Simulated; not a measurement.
# CuNiC2O6, a composed functional +U: a self-consistent calculation at fixed positions

Program: an electronic-structure code (development build), plane waves with its own PAW datasets. The cell is a known structure type with other elements put in, at an estimated volume. It was generated, and needn't be a real material.

## Input

Lengths are in Å, energies in eV and positions fractional. Keys for the starting density, mixing and convergence are left out.

```yaml
crystal:
  lattice:
    - [2.24711336, 3.89211197, 0.0]
    - [-2.24711336, 3.89211197, 0.0]
    - [0.0, -2.59474165, 4.90504862]
  atoms:
    - { symbol: Cu, position: [0.0, 0.0, 0.0], spin: 1.0 }
    - { symbol: Ni, position: [0.5, 0.5, 0.5], spin: -2.0 }
    - { symbol: C, position: [0.2435, 0.2435, 0.7305], spin: 0.0 }
    - { symbol: C, position: [0.7565, 0.7565, 0.2695], spin: 0.0 }
    - { symbol: O, position: [0.7618, 0.7662, 0.8367], spin: 0.0 }
    - { symbol: O, position: [0.3087, 0.7618, 0.8367], spin: 0.0 }
    - { symbol: O, position: [0.7662, 0.3087, 0.8367], spin: 0.0 }
    - { symbol: O, position: [0.2382, 0.2338, 0.1633], spin: 0.0 }
    - { symbol: O, position: [0.6913, 0.2382, 0.1633], spin: 0.0 }
    - { symbol: O, position: [0.2338, 0.6913, 0.1633], spin: 0.0 }
kpoints:
  mp_grid: { grid: [5, 5, 4], shift: [0.5, 0.5, 0.0] }
magnetization:
  spin_polarized: true
scf:
  occupations: { method: fermi_dirac }
hamiltonian:
  pseudopotentials: { kind: paw }
  xc: { exchange: r2scan, correlation: pbesol }
  hubbard:
    projectors: all-electron-ortho-atomic
    sites:
      - { species: Cu, l: d, u_eff: 3.03 }
      - { species: Ni, l: d, u_eff: 3.16 }
basis:
  ecutwfc: 500
```

## Result

- Free energy: -16370.4021 eV per cell, -1637.0402 eV per atom (its zero depends on the PAW datasets)
- Energy extrapolated to zero smearing: -16370.3443 eV per cell
- Valence electrons: 81
- k-points at the start of the run: 51
- Spin: collinear
- Total spin moment of the cell: about -1.0 μB

Electrons near each atom are the smooth valence density's integral over a sphere (radii in Å: Cu 1.40, Ni 1.38, C 1.06, O 0.95). The spheres may overlap, only waves up to 11 Å⁻¹ are summed, and the values aren't ionic charges. The spin moments are the program's own, from other spheres that don't overlap.

| Atom | Electrons | Spin moment, μB |
|---|---|---|
| Cu 1 | 24.59 | -0.06 |
| Ni 2 | 17.63 | -1.63 |
| C 3 | 2.85 | -0.49 |
| C 4 | 2.85 | -0.49 |
| O 5 | 5.73 | 0.28 |
| O 6 | 5.73 | 0.28 |
| O 7 | 5.73 | 0.28 |
| O 8 | 5.73 | 0.28 |
| O 9 | 5.73 | 0.28 |
| O 10 | 5.73 | 0.28 |

Long-wave Fourier components of the smooth valence density, as its integral over the cell times exp(-iG·r), in electrons:

| h k l | d, Å | Re | Im |
|---|---|---|---|
| 0 0 1 | 4.905 | 16.8 | 0.00 |
| 0 1 0 | 3.763 | -0.66 | 0.00 |
| 1 0 0 | 3.763 | -0.66 | 0.00 |
| 1 1 -1 | 3.763 | -0.66 | 0.00 |
| 0 1 -1 | 3.440 | 32.3 | 0.00 |
| 1 0 -1 | 3.440 | 32.3 | 0.00 |
| 1 1 0 | 3.440 | 32.3 | 0.00 |
| 0 1 1 | 2.674 | 21.4 | 0.00 |
| 1 0 1 | 2.674 | 21.4 | 0.00 |
| 1 1 -2 | 2.674 | 21.3 | 0.00 |
| 0 0 2 | 2.453 | 11.5 | 0.00 |
| 0 1 -2 | 2.348 | 8.75 | 0.00 |
| 1 0 -2 | 2.348 | 8.75 | 0.00 |
| 1 1 1 | 2.348 | 8.75 | 0.00 |

This state isn't known to be the ground state.
